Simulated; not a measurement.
# O4Li2GeCa, a composed functional: a self-consistent calculation at fixed positions

Program: an electronic-structure code (development build), plane waves with its own PAW datasets. The cell is a crystal's, with a point defect. It was generated, and needn't be a real material.

## Input

Lengths are in Å, energies in eV and positions fractional. Keys for the starting density, mixing and convergence are left out.

```yaml
crystal:
  lattice:
    - [-2.446634, 2.463021, 3.236357]
    - [2.42988, -2.438562, 3.20423]
    - [2.498297, 2.490225, -3.21729]
  atoms:
    - { symbol: O, position: [0.349328, 0.344441, 0.388653] }
    - { symbol: O, position: [0.652833, 0.042547, 0.997433] }
    - { symbol: O, position: [0.950918, 0.943463, 0.602515] }
    - { symbol: O, position: [0.044672, 0.650043, 0.996905] }
    - { symbol: Li, position: [0.49538, 0.504394, 0.999945] }
    - { symbol: Ge, position: [0.003416, 0.986478, 0.991482] }
    - { symbol: Li, position: [0.746346, 0.247706, 0.494121] }
    - { symbol: Ca, position: [0.246339, 0.7494, 0.495501] }
kpoints:
  mp_grid: { grid: [5, 5, 5], shift: [0.5, 0.5, 0.5] }
magnetization:
  spin_polarized: false
scf:
  occupations: { method: fermi_dirac }
  lower_state_search: "off"
hamiltonian:
  pseudopotentials: { kind: paw }
  xc: { exchange: r2scan, correlation: pbe }
basis:
  ecutwfc: 500
```

## Result

- Free energy: -8813.0173 eV per cell, -1101.6272 eV per atom (its zero depends on the PAW datasets)
- Energy extrapolated to zero smearing: -8813.0173 eV per cell
- Valence electrons: 54
- k-points at the start of the run: 63
- Spin: not polarised

Electrons near each atom are the smooth valence density's integral over a sphere (radii in Å: O 0.95, Li 1.40, Ge 1.40, Ca 1.40). The spheres may overlap, only waves up to 11 Å⁻¹ are summed, and the values aren't ionic charges.

| Atom | Electrons |
|---|---|
| O 1 | 5.95 |
| O 2 | 5.94 |
| O 3 | 6.01 |
| O 4 | 6.04 |
| Li 5 | 2.59 |
| Ge 6 | 16.25 |
| Li 7 | 4.13 |
| Ca 8 | 10.20 |

Long-wave Fourier components of the smooth valence density, as the integral over the cell of the density times exp(-iG·r), in electrons:

| h k l | d, Å | Re | Im |
|---|---|---|---|
| 1 0 0 | 3.941 | 12.7 | -4.90 |
| 1 0 -1 | 3.924 | 12.8 | 3.74 |
| 0 1 -1 | 3.911 | 12.8 | -4.53 |
| 0 1 0 | 3.903 | 12.6 | 6.06 |
| 0 0 1 | 3.530 | 5.86 | 0.24 |
| 1 -1 0 | 3.457 | 5.81 | -1.37 |
| 1 1 -1 | 3.220 | -2.39 | 0.06 |
| 1 -1 1 | 2.476 | 4.27 | 0.00 |
| 1 -1 -1 | 2.464 | 4.10 | -0.74 |
| 1 1 0 | 2.381 | 15.4 | 14.0 |
| 1 1 -2 | 2.377 | 15.8 | 12.3 |
| 2 0 -1 | 2.367 | 15.4 | -13.5 |
| 0 2 -1 | 2.346 | 16.0 | -12.1 |
| 1 0 1 | 2.111 | 3.85 | 8.89 |

This state isn't known to be the ground state.
